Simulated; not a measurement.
# La4CuLiO8, PBE +U: a self-consistent calculation at fixed positions

Program: an electronic-structure code (development build), plane waves with its own PAW datasets. The cell is disordered. It was generated, and needn't be a real material.

## Input

Lengths are in Å, energies in eV and positions fractional. Keys for the starting density, mixing and convergence are left out.

```yaml
crystal:
  lattice:
    - [5.114505, -1.177442, 0.849338]
    - [0.363599, 6.298571, 0.02922]
    - [1.006049, 0.106145, 5.99673]
  atoms:
    - { symbol: La, position: [0.761817, 0.723713, 0.356961], spin: 0.0 }
    - { symbol: La, position: [0.076974, 0.092915, 0.787584], spin: 0.0 }
    - { symbol: La, position: [0.338219, 0.330321, 0.26181], spin: 0.0 }
    - { symbol: La, position: [0.216038, 0.612186, 0.806258], spin: 0.0 }
    - { symbol: Cu, position: [0.271793, 0.762784, 0.34799], spin: 1.0 }
    - { symbol: Li, position: [0.445568, 0.969736, 0.987005], spin: 0.0 }
    - { symbol: O, position: [0.798882, 0.343765, 0.988261], spin: 0.0 }
    - { symbol: O, position: [0.693877, 0.697339, 0.788039], spin: 0.0 }
    - { symbol: O, position: [0.831884, 0.462502, 0.680277], spin: 0.0 }
    - { symbol: O, position: [0.687175, 0.959465, 0.670159], spin: 0.0 }
    - { symbol: O, position: [0.853574, 0.167283, 0.183985], spin: 0.0 }
    - { symbol: O, position: [0.94493, 0.420907, 0.17946], spin: 0.0 }
    - { symbol: O, position: [0.525273, 0.377719, 0.840008], spin: 0.0 }
    - { symbol: O, position: [0.560486, 0.021812, 0.2622], spin: 0.0 }
kpoints:
  mp_grid: { grid: [4, 3, 3], shift: [0.5, 0.0, 0.5] }
magnetization:
  spin_polarized: true
scf:
  occupations: { method: fermi_dirac }
  lower_state_search: "off"
hamiltonian:
  pseudopotentials: { kind: paw }
  xc: pbe
  hubbard:
    projectors: all-electron-ortho-atomic
    sites: [{ species: Cu, l: d, u: 3.08, j: 0.87 }]
basis:
  ecutwfc: 420
```

## Result

- Free energy: -36355.2215 eV per cell, -2596.8015 eV per atom (its zero depends on the PAW datasets)
- Energy extrapolated to zero smearing: -36355.1086 eV per cell
- Valence electrons: 114
- k-points at the start of the run: 18
- Spin: collinear, with every site's spin moment under 0.01 μB

Electrons near each atom are the smooth valence density's integral over a sphere (radii in Å: La 1.40, Cu 1.40, Li 1.40, O 0.95). The spheres may overlap, only waves up to 11 Å⁻¹ are summed, and the values aren't ionic charges.

| Atom | Electrons |
|---|---|
| La 1 | 8.45 |
| La 2 | 8.38 |
| La 3 | 8.39 |
| La 4 | 8.49 |
| Cu 5 | 18.93 |
| Li 6 | 3.45 |
| O 7 | 5.65 |
| O 8 | 5.50 |
| O 9 | 5.55 |
| O 10 | 5.55 |
| O 11 | 5.67 |
| O 12 | 5.73 |
| O 13 | 5.61 |
| O 14 | 5.69 |

Eigenvalues of the Hubbard occupation matrices (spin up; spin down):

- Cu 5 3d: 0.95 0.97 0.97 0.97 0.98; 0.95 0.97 0.97 0.97 0.98

Long-wave Fourier components of the smooth valence density, as the integral over the cell of the density times exp(-iG·r), in electrons:

| h k l | d, Å | Re | Im |
|---|---|---|---|
| 0 1 0 | 6.198 | -6.46 | 8.65 |
| 0 0 1 | 5.753 | 0.27 | -8.26 |
| 1 0 0 | 4.963 | -1.53 | 1.38 |
| 1 0 1 | 4.554 | -8.69 | 10.5 |
| 0 1 1 | 4.417 | -0.94 | -25.0 |
| 1 -1 0 | 4.278 | -18.0 | 6.04 |
| 0 1 -1 | 4.042 | -8.85 | -14.6 |
| 1 -1 1 | 3.856 | 4.19 | 17.3 |
| 1 1 0 | 3.567 | 7.03 | -6.57 |
| 1 1 1 | 3.509 | 2.98 | -5.93 |
| 1 0 -1 | 3.272 | 14.7 | 5.48 |
| 1 -1 -1 | 3.124 | -2.91 | -19.6 |
| 0 2 0 | 3.099 | -9.34 | 5.81 |
| 1 0 2 | 2.933 | 20.9 | -8.39 |

This state isn't known to be the ground state.
